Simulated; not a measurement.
# Y3Ge4Mo4, r2SCAN: a self-consistent calculation at fixed positions

Program: an electronic-structure code (development build), plane waves with its own PAW datasets. The cell is disordered. It was generated, and needn't be a real material.

## Input

Lengths are in Å, energies in eV and positions fractional. Keys for the starting density, mixing and convergence are left out.

```yaml
crystal:
  lattice:
    - [7.151549, -0.882748, 0.079397]
    - [-0.668857, 5.934656, -1.202591]
    - [0.240041, -1.842214, 5.816732]
  atoms:
    - { symbol: "Y", position: [0.918285, 0.880559, 0.624543] }
    - { symbol: "Y", position: [0.497435, 0.592943, 0.92571] }
    - { symbol: "Y", position: [0.420583, 0.240387, 0.190554] }
    - { symbol: Ge, position: [0.284575, 0.939038, 0.439618] }
    - { symbol: Ge, position: [0.859295, 0.51961, 0.787671] }
    - { symbol: Ge, position: [0.127934, 0.635206, 0.057236] }
    - { symbol: Ge, position: [0.294961, 0.808512, 0.740711] }
    - { symbol: Mo, position: [0.645525, 0.093466, 0.480758] }
    - { symbol: Mo, position: [0.941678, 0.976943, 0.154296] }
    - { symbol: Mo, position: [0.829316, 0.347108, 0.099437] }
    - { symbol: Mo, position: [0.146807, 0.335201, 0.591603] }
kpoints:
  mp_grid: { grid: [3, 4, 4], shift: [0.5, 0.5, 0.0] }
magnetization:
  spin_polarized: false
scf:
  occupations: { method: fermi_dirac }
  lower_state_search: "off"
hamiltonian:
  pseudopotentials: { kind: paw }
  xc: r2scan
basis:
  ecutwfc: 500
```

## Result

- Free energy: -48655.9329 eV per cell, -4423.2666 eV per atom (its zero depends on the PAW datasets)
- Energy extrapolated to zero smearing: -48655.7776 eV per cell
- Valence electrons: 145
- k-points at the start of the run: 24
- Spin: not polarised

Electrons near each atom are the smooth valence density's integral over a sphere (radii in Å: Y 1.40, Ge 1.40, Mo 1.40). The spheres may overlap, only waves up to 11 Å⁻¹ are summed, and the values aren't ionic charges.

| Atom | Electrons |
|---|---|
| Y 1 | 9.01 |
| Y 2 | 8.99 |
| Y 3 | 8.99 |
| Ge 4 | 13.47 |
| Ge 5 | 13.57 |
| Ge 6 | 13.60 |
| Ge 7 | 13.26 |
| Mo 8 | 12.55 |
| Mo 9 | 12.70 |
| Mo 10 | 12.57 |
| Mo 11 | 12.89 |

Long-wave Fourier components of the smooth valence density, as its integral over the cell times exp(-iG·r), in electrons:

| h k l | d, Å | Re | Im |
|---|---|---|---|
| 1 0 0 | 7.009 | 18.9 | -8.98 |
| 0 0 1 | 5.333 | 1.58 | 5.91 |
| 0 1 0 | 5.197 | 3.66 | 4.70 |
| 0 1 -1 | 5.166 | -13.5 | 26.6 |
| 1 -1 0 | 4.688 | -25.7 | -11.0 |
| 1 -1 1 | 4.586 | -4.24 | -7.52 |
| 1 0 -1 | 4.307 | 5.22 | 7.27 |
| 1 0 1 | 4.184 | 12.1 | 12.2 |
| 1 1 -1 | 3.832 | -0.93 | 7.34 |
| 1 1 0 | 3.800 | 9.90 | -1.11 |
| 2 0 0 | 3.505 | -11.3 | 16.6 |
| 2 -1 0 | 3.250 | 1.98 | 7.74 |
| 2 -1 1 | 3.189 | -11.8 | 12.9 |
| 0 1 1 | 3.059 | -40.8 | -6.61 |

This state isn't known to be the ground state.
